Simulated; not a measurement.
# Ti4Ca2O8, PBE: a self-consistent calculation at fixed positions

Program: an electronic-structure code (development build), plane waves with its own PAW datasets. The cell matches entry 1008077 of the Crystallography Open Database, at 0.981 times its volume per atom.

## Input

Lengths are in Å, energies in eV and positions fractional. Keys for the starting density, mixing and convergence are left out.

```yaml
crystal:
  lattice:
    - [-4.83289424, 0.0, 1.55813265]
    - [0.0, -9.91322153, 0.0]
    - [4.83289424, 0.0, 1.55813265]
  atoms:
    - { symbol: Ti, position: [0.874, 0.935, 0.126] }
    - { symbol: Ti, position: [0.126, 0.065, 0.874] }
    - { symbol: Ti, position: [0.874, 0.565, 0.126] }
    - { symbol: Ti, position: [0.126, 0.435, 0.874] }
    - { symbol: Ca, position: [0.616, 0.75, 0.384] }
    - { symbol: Ca, position: [0.384, 0.25, 0.616] }
    - { symbol: O, position: [0.5, 0.0, 0.5] }
    - { symbol: O, position: [0.5, 0.5, 0.5] }
    - { symbol: O, position: [0.94, 0.75, 0.06] }
    - { symbol: O, position: [0.06, 0.25, 0.94] }
    - { symbol: O, position: [0.764, 0.1, 0.236] }
    - { symbol: O, position: [0.236, 0.9, 0.764] }
    - { symbol: O, position: [0.764, 0.4, 0.236] }
    - { symbol: O, position: [0.236, 0.6, 0.764] }
kpoints:
  mp_grid: { grid: [6, 2, 6], shift: [0.0, 0.0, 0.0] }
magnetization:
  spin_polarized: false
scf:
  occupations: { method: methfessel_paxton, width: 0.0832 }
hamiltonian:
  pseudopotentials: { kind: paw }
  xc: pbe
basis:
  ecutwfc: 420
```

## Result

- Free energy: -18192.9777 eV per cell, -1299.4984 eV per atom (its zero depends on the PAW datasets)
- Energy extrapolated to zero smearing: -18192.9783 eV per cell
- Valence electrons: 116
- k-points at the start of the run: 26
- Spin: not polarised

Electrons near each atom are the smooth valence density's integral over a sphere (radii in Å: Ti 1.40, Ca 1.40, O 0.95). The spheres may overlap, only waves up to 11 Å⁻¹ are summed, and the values aren't ionic charges.

| Atom | Electrons |
|---|---|
| Ti 1 | 11.74 |
| Ti 2 | 11.74 |
| Ti 3 | 11.74 |
| Ti 4 | 11.74 |
| Ca 5 | 8.68 |
| Ca 6 | 8.68 |
| O 7 | 5.75 |
| O 8 | 5.75 |
| O 9 | 5.77 |
| O 10 | 5.77 |
| O 11 | 5.78 |
| O 12 | 5.78 |
| O 13 | 5.78 |
| O 14 | 5.78 |

Long-wave Fourier components of the smooth valence density, as its integral over the cell times exp(-iG·r), in electrons:

| h k l | d, Å | Re | Im |
|---|---|---|---|
| 0 2 0 | 4.957 | 17.6 | 0.00 |
| 1 0 -1 | 4.833 | -1.38 | 0.00 |
| 1 1 -1 | 4.344 | -5.14 | 0.00 |
| 1 -1 -1 | 4.344 | 5.14 | 0.00 |
| 1 2 -1 | 3.460 | -4.97 | 0.00 |
| 1 -2 -1 | 3.460 | -4.97 | 0.00 |
| 0 0 1 | 2.966 | 13.0 | 0.00 |
| 1 0 0 | 2.966 | 13.0 | 0.00 |
| 0 1 1 | 2.841 | 7.97 | 0.00 |
| 0 1 -1 | 2.841 | -7.97 | 0.00 |
| 1 1 0 | 2.841 | -7.97 | 0.00 |
| 1 -1 0 | 2.841 | 7.97 | 0.00 |
| 1 3 -1 | 2.728 | -26.9 | 0.00 |
| 1 -3 -1 | 2.728 | 26.9 | 0.00 |

This state isn't known to be the ground state.
